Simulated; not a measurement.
# Fe2O4Tl2, PBE: a self-consistent calculation at fixed positions

Program: an electronic-structure code (development build), plane waves with its own PAW datasets. The cell is disordered. It was generated, and needn't be a real material.

## Input

Lengths are in Å, energies in eV and positions fractional. Keys for the starting density, mixing and convergence are left out.

```yaml
crystal:
  lattice:
    - [4.546103, 0.674111, 0.399642]
    - [0.124565, 5.851921, -0.132977]
    - [0.576166, 0.426331, 5.229397]
  atoms:
    - { symbol: Fe, position: [0.566776, 0.479459, 0.040644] }
    - { symbol: Fe, position: [0.432117, 0.012416, 0.144791] }
    - { symbol: O, position: [0.490684, 0.673612, 0.487569] }
    - { symbol: O, position: [0.509554, 0.329169, 0.634702] }
    - { symbol: O, position: [0.749919, 0.055691, 0.447892] }
    - { symbol: O, position: [0.076128, 0.795362, 0.40567] }
    - { symbol: Tl, position: [0.037476, 0.787393, 0.88929] }
    - { symbol: Tl, position: [0.036517, 0.380816, 0.476993] }
kpoints:
  mp_grid: { grid: [4, 3, 4], shift: [0.0, 0.5, 0.5] }
magnetization:
  spin_polarized: false
scf:
  occupations: { method: fermi_dirac }
  lower_state_search: "off"
hamiltonian:
  pseudopotentials: { kind: paw }
  xc: pbe
basis:
  ecutwfc: 420
```

## Result

- Free energy: -34100.6540 eV per cell, -4262.5818 eV per atom (its zero depends on the PAW datasets)
- Energy extrapolated to zero smearing: -34100.3517 eV per cell
- Valence electrons: 82
- k-points at the start of the run: 24
- Spin: not polarised

Electrons near each atom are the smooth valence density's integral over a sphere (radii in Å: Fe 1.40, O 0.95, Tl 1.40). The spheres may overlap, only waves up to 11 Å⁻¹ are summed, and the values aren't ionic charges.

| Atom | Electrons |
|---|---|
| Fe 1 | 14.91 |
| Fe 2 | 14.91 |
| O 3 | 5.28 |
| O 4 | 5.32 |
| O 5 | 5.28 |
| O 6 | 5.34 |
| Tl 7 | 11.17 |
| Tl 8 | 11.15 |

Long-wave Fourier components of the smooth valence density, as its integral over the cell times exp(-iG·r), in electrons:

| h k l | d, Å | Re | Im |
|---|---|---|---|
| 0 1 0 | 5.772 | -3.66 | 3.64 |
| 0 0 1 | 5.164 | 1.24 | -10.7 |
| 1 0 0 | 4.460 | -12.0 | -1.58 |
| 0 1 1 | 3.903 | -0.13 | -2.32 |
| 1 1 0 | 3.830 | 6.86 | 3.62 |
| 0 1 -1 | 3.797 | 3.18 | 14.6 |
| 1 0 1 | 3.765 | -17.3 | 9.74 |
| 1 1 1 | 3.398 | -3.66 | 6.29 |
| 1 -1 0 | 3.289 | -3.03 | -13.3 |
| 1 0 -1 | 3.086 | -12.4 | -9.58 |
| 1 -1 1 | 2.954 | 7.64 | -13.4 |
| 0 2 0 | 2.886 | 11.1 | 10.4 |
| 1 1 -1 | 2.832 | 12.2 | -10.3 |
| 1 -1 -1 | 2.623 | 4.43 | -26.7 |

This state isn't known to be the ground state.
